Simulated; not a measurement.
# Mg2Na2Cu2, a composed functional: a self-consistent calculation at fixed positions

Program: an electronic-structure code (development build), plane waves with its own PAW datasets. The cell is a known structure type with other elements put in, at an estimated volume. It was generated, and needn't be a real material.

## Input

Lengths are in Å, energies in eV and positions fractional. Keys for the starting density, mixing and convergence are left out.

```yaml
crystal:
  lattice:
    - [4.291478, 0.0, 0.0]
    - [0.0, 4.291478, 0.0]
    - [0.0, 0.0, 7.046398]
  atoms:
    - { symbol: Mg, position: [0.0, 0.0, 0.0] }
    - { symbol: Mg, position: [0.5, 0.5, 0.0] }
    - { symbol: Na, position: [0.5, 0.0, 0.63839] }
    - { symbol: Na, position: [0.0, 0.5, 0.36161] }
    - { symbol: Cu, position: [0.5, 0.0, 0.22429] }
    - { symbol: Cu, position: [0.0, 0.5, 0.77571] }
kpoints:
  mp_grid: { grid: [3, 3, 2], shift: [0, 0, 0] }
magnetization:
  spin_polarized: false
scf:
  occupations: { method: gaussian, width: 0.0229 }
hamiltonian:
  pseudopotentials: { kind: paw }
  xc: { exchange: pbesol, correlation: pbesol, exx: { coeff: 0.261 } }
basis:
  ecutwfc: 420
```

## Result

The hybrid ran on the mesh above. Its free energy and density were then corrected to a 4×4×3 mesh, by adding the change that a PBEsol run showed between the two meshes.

- Free energy: -19987.2601 eV per cell, -3331.2100 eV per atom (its zero depends on the PAW datasets)
- Valence electrons: 76
- k-points at the start of the run: 6
- Spin: not polarised

Electrons near each atom are the smooth valence density's integral over a sphere (radii in Å: Mg 1.40, Na 1.40, Cu 1.40). The spheres may overlap, only waves up to 11 Å⁻¹ are summed, and the values aren't ionic charges.

| Atom | Electrons |
|---|---|
| Mg 1 | 9.03 |
| Mg 2 | 9.03 |
| Na 3 | 8.29 |
| Na 4 | 8.29 |
| Cu 5 | 18.42 |
| Cu 6 | 18.42 |

Long-wave Fourier components of the smooth valence density, as its integral over the cell times exp(-iG·r), in electrons:

| h k l | d, Å | Re | Im |
|---|---|---|---|
| 0 0 1 | 7.046 | 13.4 | 0.00 |
| 0 1 1 | 3.665 | 0.00 | -20.2 |
| 0 1 -1 | 3.665 | 0.00 | 20.2 |
| 1 0 1 | 3.665 | 0.00 | 20.2 |
| 1 0 -1 | 3.665 | 0.00 | -20.2 |
| 0 0 2 | 3.523 | -16.9 | 0.00 |
| 1 1 0 | 3.034 | -28.4 | 0.00 |
| 1 -1 0 | 3.034 | -28.4 | 0.00 |
| 1 1 1 | 2.787 | 17.3 | 0.00 |
| 1 1 -1 | 2.787 | 17.3 | 0.00 |
| 1 -1 1 | 2.787 | 17.3 | 0.00 |
| 1 -1 -1 | 2.787 | 17.3 | 0.00 |
| 0 1 2 | 2.723 | 0.00 | -21.6 |
| 0 1 -2 | 2.723 | 0.00 | 21.6 |

This state isn't known to be the ground state.
